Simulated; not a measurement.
# Th6Ga4, a composed functional: a self-consistent calculation at fixed positions

Program: an electronic-structure code (development build), plane waves with its own PAW datasets. The cell is strained, with displaced atoms. It was generated, and needn't be a real material.

## Input

Lengths are in Å, energies in eV and positions fractional. Keys for the starting density, mixing and convergence are left out.

```yaml
crystal:
  lattice:
    - [7.936159, -0.056888, 0.041505]
    - [-0.056888, 7.94925, 0.051344]
    - [0.021914, 0.02711, 4.065755]
  atoms:
    - { symbol: Th, position: [0.001978, 0.013764, 0.992883] }
    - { symbol: Th, position: [0.49995, 0.51811, 0.986466] }
    - { symbol: Ga, position: [0.391483, 0.889478, 0.991296] }
    - { symbol: Ga, position: [0.119711, 0.384998, 0.992154] }
    - { symbol: Ga, position: [0.627173, 0.114045, 0.996489] }
    - { symbol: Ga, position: [0.875627, 0.622191, 0.004715] }
    - { symbol: Th, position: [0.177293, 0.684011, 0.493742] }
    - { symbol: Th, position: [0.317664, 0.178414, 0.506566] }
    - { symbol: Th, position: [0.818052, 0.329584, 0.511421] }
    - { symbol: Th, position: [0.680404, 0.819369, 0.503443] }
kpoints:
  mp_grid: { grid: [3, 3, 5], shift: [0.0, 0.5, 0.5] }
magnetization:
  spin_polarized: false
scf:
  occupations: { method: fermi_dirac }
  lower_state_search: "off"
hamiltonian:
  pseudopotentials: { kind: paw }
  xc:
    exchange: { pbe: { weight: 1.0, kappa: 0.979, mu: 0.165 } }
    correlation: pbe
basis:
  ecutwfc: 420
```

## Result

- Free energy: -93808.1062 eV per cell, -9380.8106 eV per atom (its zero depends on the PAW datasets)
- Energy extrapolated to zero smearing: -93807.9052 eV per cell
- Valence electrons: 124
- k-points at the start of the run: 23
- Spin: not polarised

Electrons near each atom are the smooth valence density's integral over a sphere (radii in Å: Th 1.40, Ga 1.40). The spheres may overlap, only waves up to 11 Å⁻¹ are summed, and the values aren't ionic charges.

| Atom | Electrons |
|---|---|
| Th 1 | 8.62 |
| Th 2 | 8.63 |
| Ga 3 | 12.28 |
| Ga 4 | 12.24 |
| Ga 5 | 12.25 |
| Ga 6 | 12.27 |
| Th 7 | 8.61 |
| Th 8 | 8.61 |
| Th 9 | 8.61 |
| Th 10 | 8.65 |

Long-wave Fourier components of the smooth valence density, as its integral over the cell times exp(-iG·r), in electrons:

| h k l | d, Å | Re | Im |
|---|---|---|---|
| 0 1 0 | 7.948 | 0.42 | 0.92 |
| 1 0 0 | 7.935 | -0.21 | 1.27 |
| 1 -1 0 | 5.657 | -13.6 | 1.70 |
| 1 1 0 | 5.575 | -15.6 | -1.96 |
| 0 0 1 | 4.065 | 29.6 | 2.44 |
| 0 2 0 | 3.974 | 1.77 | -2.06 |
| 2 0 0 | 3.968 | -0.91 | -0.67 |
| 0 1 1 | 3.639 | 1.62 | 0.32 |
| 1 0 1 | 3.634 | -0.12 | 0.26 |
| 1 0 -1 | 3.602 | -0.71 | 1.70 |
| 0 1 -1 | 3.600 | -0.24 | -0.21 |
| 1 -2 0 | 3.574 | -13.5 | -0.15 |
| 2 -1 0 | 3.571 | 12.9 | -1.48 |
| 1 2 0 | 3.533 | 11.4 | -0.52 |

This state isn't known to be the ground state.
